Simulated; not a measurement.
# PBO4, r2SCAN: a self-consistent calculation at fixed positions

Program: an electronic-structure code (development build), plane waves with its own PAW datasets. The cell is strained, with displaced atoms. It was generated, and needn't be a real material.

## Input

Lengths are in Å, energies in eV and positions fractional. Keys for the starting density, mixing and convergence are left out.

```yaml
crystal:
  lattice:
    - [0.00392, 4.331151, 0.012177]
    - [4.280817, 0.00392, -0.033969]
    - [2.168402, 2.158203, -3.374286]
  atoms:
    - { symbol: P, position: [0.001599, 0.996906, 0.97517] }
    - { symbol: B, position: [0.753718, 0.236442, 0.485027] }
    - { symbol: O, position: [0.405096, 0.285836, 0.700295] }
    - { symbol: O, position: [0.716911, 0.132026, 0.285713] }
    - { symbol: O, position: [0.854546, 0.017852, 0.742529] }
    - { symbol: O, position: [0.971603, 0.560416, 0.304667] }
kpoints:
  mp_grid: { grid: [5, 5, 5], shift: [0.5, 0.5, 0.5] }
magnetization:
  spin_polarized: false
scf:
  occupations: { method: fermi_dirac }
  lower_state_search: "off"
hamiltonian:
  pseudopotentials: { kind: paw }
  xc: r2scan
basis:
  ecutwfc: 500
```

## Result

- Free energy: -3191.1538 eV per cell, -531.8590 eV per atom (its zero depends on the PAW datasets)
- Energy extrapolated to zero smearing: -3191.1538 eV per cell
- Valence electrons: 32
- k-points at the start of the run: 63
- Spin: not polarised

Electrons near each atom are the smooth valence density's integral over a sphere (radii in Å: P 1.39, B 1.15, O 0.95). The spheres may overlap, only waves up to 11 Å⁻¹ are summed, and the values aren't ionic charges.

| Atom | Electrons |
|---|---|
| P 1 | 8.33 |
| B 2 | 7.16 |
| O 3 | 6.00 |
| O 4 | 6.10 |
| O 5 | 6.24 |
| O 6 | 6.09 |

Long-wave Fourier components of the smooth valence density, as its integral over the cell times exp(-iG·r), in electrons:

| h k l | d, Å | Re | Im |
|---|---|---|---|
| 1 0 0 | 3.651 | 4.85 | 8.33 |
| 0 1 1 | 3.637 | 5.96 | 8.44 |
| 1 0 1 | 3.632 | 6.13 | -6.34 |
| 0 1 0 | 3.586 | 4.62 | -8.59 |
| 0 0 1 | 3.363 | -3.92 | 0.28 |
| 1 1 1 | 3.047 | -1.20 | 0.68 |
| 1 -1 0 | 3.042 | -1.76 | 0.80 |
| 1 -1 -1 | 2.273 | 2.90 | -9.86 |
| 1 1 2 | 2.266 | 1.00 | -8.88 |
| 1 1 0 | 2.250 | 1.01 | 9.60 |
| 1 -1 1 | 2.239 | 1.32 | 11.2 |
| 2 0 1 | 2.166 | -6.12 | -0.74 |
| 0 2 1 | 2.140 | -4.94 | -0.20 |
| 0 1 2 | 1.999 | -3.27 | 2.93 |

This state isn't known to be the ground state.
